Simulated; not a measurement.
# In2Br5Si, PBE: a self-consistent calculation at fixed positions

Program: an electronic-structure code (development build), plane waves with its own PAW datasets. The cell is a crystal's, with a point defect. It was generated, and needn't be a real material.

## Input

Lengths are in Å, energies in eV and positions fractional. Keys for the starting density, mixing and convergence are left out.

```yaml
crystal:
  lattice:
    - [6.731387, -0.034951, 0.059841]
    - [3.396303, -5.777689, -0.003523]
    - [2.129657, -0.047389, -6.198245]
  atoms:
    - { symbol: In, position: [0.203742, 0.646007, 0.977291] }
    - { symbol: In, position: [0.774151, 0.352432, 0.968659] }
    - { symbol: Br, position: [0.223392, 0.050696, 0.79835] }
    - { symbol: Br, position: [0.79, 0.004412, 0.222177] }
    - { symbol: Si, position: [0.038594, 0.547582, 0.728597] }
    - { symbol: Br, position: [0.437656, 0.665646, 0.266447] }
    - { symbol: Br, position: [0.096257, 0.359932, 0.196458] }
    - { symbol: Br, position: [0.538482, 0.392134, 0.7582] }
kpoints:
  mp_grid: { grid: [3, 3, 3], shift: [0.5, 0.5, 0.5] }
magnetization:
  spin_polarized: false
scf:
  occupations: { method: fermi_dirac }
  lower_state_search: "off"
hamiltonian:
  pseudopotentials: { kind: paw }
  xc: pbe
basis:
  ecutwfc: 420
```

## Result

- Free energy: -25746.7779 eV per cell, -3218.3472 eV per atom (its zero depends on the PAW datasets)
- Energy extrapolated to zero smearing: -25746.7342 eV per cell
- Valence electrons: 65
- k-points at the start of the run: 14
- Spin: not polarised

Electrons near each atom are the smooth valence density's integral over a sphere (radii in Å: In 1.40, Br 1.40, Si 1.40). The spheres may overlap, only waves up to 11 Å⁻¹ are summed, and the values aren't ionic charges.

| Atom | Electrons |
|---|---|
| In 1 | 11.80 |
| In 2 | 11.68 |
| Br 3 | 6.12 |
| Br 4 | 6.10 |
| Si 5 | 2.88 |
| Br 6 | 6.05 |
| Br 7 | 6.12 |
| Br 8 | 6.49 |

Long-wave Fourier components of the smooth valence density, as its integral over the cell times exp(-iG·r), in electrons:

| h k l | d, Å | Re | Im |
|---|---|---|---|
| 0 0 1 | 6.217 | 25.7 | 0.92 |
| 0 1 0 | 5.760 | -15.5 | -4.03 |
| 1 1 0 | 5.599 | 16.0 | -0.31 |
| 1 0 0 | 5.570 | 3.77 | -4.31 |
| 1 1 1 | 4.909 | 13.5 | 3.46 |
| 1 0 1 | 4.851 | 9.86 | -2.44 |
| 0 1 1 | 4.250 | -5.48 | -4.92 |
| 0 1 -1 | 4.200 | -14.2 | 0.61 |
| 1 0 -1 | 3.683 | 2.42 | 0.54 |
| 1 1 -1 | 3.675 | 7.95 | -2.65 |
| 1 2 0 | 3.300 | -15.5 | 1.42 |
| 2 1 1 | 3.295 | 14.6 | 6.58 |
| 1 -1 0 | 3.282 | -11.5 | 3.11 |
| 2 1 0 | 3.193 | -1.87 | 5.55 |

This state isn't known to be the ground state.
